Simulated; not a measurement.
# Al15N16, PBEsol: a self-consistent calculation at fixed positions

Program: an electronic-structure code (development build), plane waves with its own PAW datasets. The cell is a crystal's, with a point defect. It was generated, and needn't be a real material.

## Input

Lengths are in Å, energies in eV and positions fractional. Keys for the starting density, mixing and convergence are left out.

```yaml
crystal:
  lattice:
    - [6.26668059, 0.0, 0.0]
    - [-3.13334029, 5.42710459, 0.0]
    - [0.0, 0.0, 10.12068915]
  atoms:
    - { symbol: Al, position: [0.166666667, 0.833333333, 0.5] }
    - { symbol: Al, position: [0.166666667, 0.333333333, 0.0] }
    - { symbol: Al, position: [0.166666667, 0.333333333, 0.5] }
    - { symbol: Al, position: [0.666666667, 0.833333333, 0.0] }
    - { symbol: Al, position: [0.666666667, 0.833333333, 0.5] }
    - { symbol: Al, position: [0.666666667, 0.333333333, 0.0] }
    - { symbol: Al, position: [0.666666667, 0.333333333, 0.5] }
    - { symbol: Al, position: [0.333333333, 0.666666667, 0.25] }
    - { symbol: Al, position: [0.333333333, 0.666666667, 0.75] }
    - { symbol: Al, position: [0.333333333, 0.166666667, 0.25] }
    - { symbol: Al, position: [0.333333333, 0.166666667, 0.75] }
    - { symbol: Al, position: [0.833333333, 0.666666667, 0.25] }
    - { symbol: Al, position: [0.833333333, 0.666666667, 0.75] }
    - { symbol: Al, position: [0.833333333, 0.166666667, 0.25] }
    - { symbol: Al, position: [0.833333333, 0.166666667, 0.75] }
    - { symbol: "N", position: [0.166666667, 0.833333333, 0.1895], spin: 0.75 }
    - { symbol: "N", position: [0.166666667, 0.833333333, 0.6895] }
    - { symbol: "N", position: [0.166666667, 0.333333333, 0.1895] }
    - { symbol: "N", position: [0.166666667, 0.333333333, 0.6895] }
    - { symbol: "N", position: [0.666666667, 0.833333333, 0.1895] }
    - { symbol: "N", position: [0.666666667, 0.833333333, 0.6895] }
    - { symbol: "N", position: [0.666666667, 0.333333333, 0.1895] }
    - { symbol: "N", position: [0.666666667, 0.333333333, 0.6895] }
    - { symbol: "N", position: [0.333333333, 0.666666667, 0.4395] }
    - { symbol: "N", position: [0.333333333, 0.666666667, 0.9395], spin: 0.75 }
    - { symbol: "N", position: [0.333333333, 0.166666667, 0.4395] }
    - { symbol: "N", position: [0.333333333, 0.166666667, 0.9395], spin: 0.75 }
    - { symbol: "N", position: [0.833333333, 0.666666667, 0.4395] }
    - { symbol: "N", position: [0.833333333, 0.666666667, 0.9395], spin: 0.75 }
    - { symbol: "N", position: [0.833333333, 0.166666667, 0.4395] }
    - { symbol: "N", position: [0.833333333, 0.166666667, 0.9395] }
kpoints:
  mp_grid: { grid: [4, 4, 2], shift: [0.0, 0.0, 0.0] }
magnetization:
  spin_polarized: true
scf:
  occupations: { method: fermi_dirac, width: 0.0604 }
hamiltonian:
  pseudopotentials: { kind: paw }
  xc: pbesol
basis:
  ecutwfc: 420
```

## Result

- Free energy: -13960.4989 eV per cell, -450.3387 eV per atom (its zero depends on the PAW datasets)
- Energy extrapolated to zero smearing: -13960.4716 eV per cell
- Valence electrons: 125
- k-points at the start of the run: 8
- Spin: collinear
- Total spin moment of the cell: about 2.6 μB

Electrons near each atom are the smooth valence density's integral over a sphere (radii in Å: Al 1.40, N 1.02). The spheres may overlap, only waves up to 11 Å⁻¹ are summed, and the values aren't ionic charges. The spin moments are the program's own, from other spheres that don't overlap.

| Atom | Electrons | Spin moment, μB |
|---|---|---|
| Al 1 | 3.31 | 0.00 |
| Al 2 | 3.28 | 0.00 |
| Al 3 | 3.30 | 0.00 |
| Al 4 | 3.28 | 0.00 |
| Al 5 | 3.30 | 0.00 |
| Al 6 | 3.28 | 0.00 |
| Al 7 | 3.30 | 0.00 |
| Al 8 | 3.29 | 0.00 |
| Al 9 | 3.29 | 0.00 |
| Al 10 | 3.29 | 0.00 |
| Al 11 | 3.29 | 0.00 |
| Al 12 | 3.29 | 0.00 |
| Al 13 | 3.29 | 0.00 |
| Al 14 | 3.30 | 0.00 |
| Al 15 | 3.29 | 0.00 |
| N 16 | 4.84 | 0.46 |
| N 17 | 5.11 | 0.01 |
| N 18 | 5.12 | 0.00 |
| N 19 | 5.11 | 0.02 |
| N 20 | 5.12 | 0.00 |
| N 21 | 5.11 | 0.02 |
| N 22 | 5.12 | 0.00 |
| N 23 | 5.11 | 0.02 |
| N 24 | 5.11 | 0.03 |
| N 25 | 4.84 | 0.42 |
| N 26 | 5.11 | 0.03 |
| N 27 | 4.84 | 0.42 |
| N 28 | 5.11 | 0.03 |
| N 29 | 4.84 | 0.42 |
| N 30 | 5.12 | 0.01 |
| N 31 | 5.11 | 0.00 |

Long-wave Fourier components of the smooth valence density, as its integral over the cell times exp(-iG·r), in electrons:

| h k l | d, Å | Re | Im |
|---|---|---|---|
| 0 0 1 | 10.121 | -2.53 | -0.02 |
| 1 -1 0 | 5.427 | 0.84 | 1.57 |
| 1 0 0 | 5.427 | -0.84 | 1.57 |
| 0 1 0 | 5.427 | -0.84 | -1.57 |
| 0 0 2 | 5.060 | -1.67 | -0.10 |
| 1 -1 1 | 4.783 | 0.77 | 1.28 |
| 1 -1 -1 | 4.783 | 0.67 | 1.38 |
| 1 0 1 | 4.783 | -0.67 | 1.38 |
| 1 0 -1 | 4.783 | -0.77 | 1.28 |
| 0 1 1 | 4.783 | -0.77 | -1.28 |
| 0 1 -1 | 4.783 | -0.67 | -1.38 |
| 1 0 2 | 3.701 | -0.42 | 0.87 |
| 1 0 -2 | 3.701 | -0.38 | 0.75 |
| 1 -1 2 | 3.701 | 0.38 | 0.75 |

This state isn't known to be the ground state.
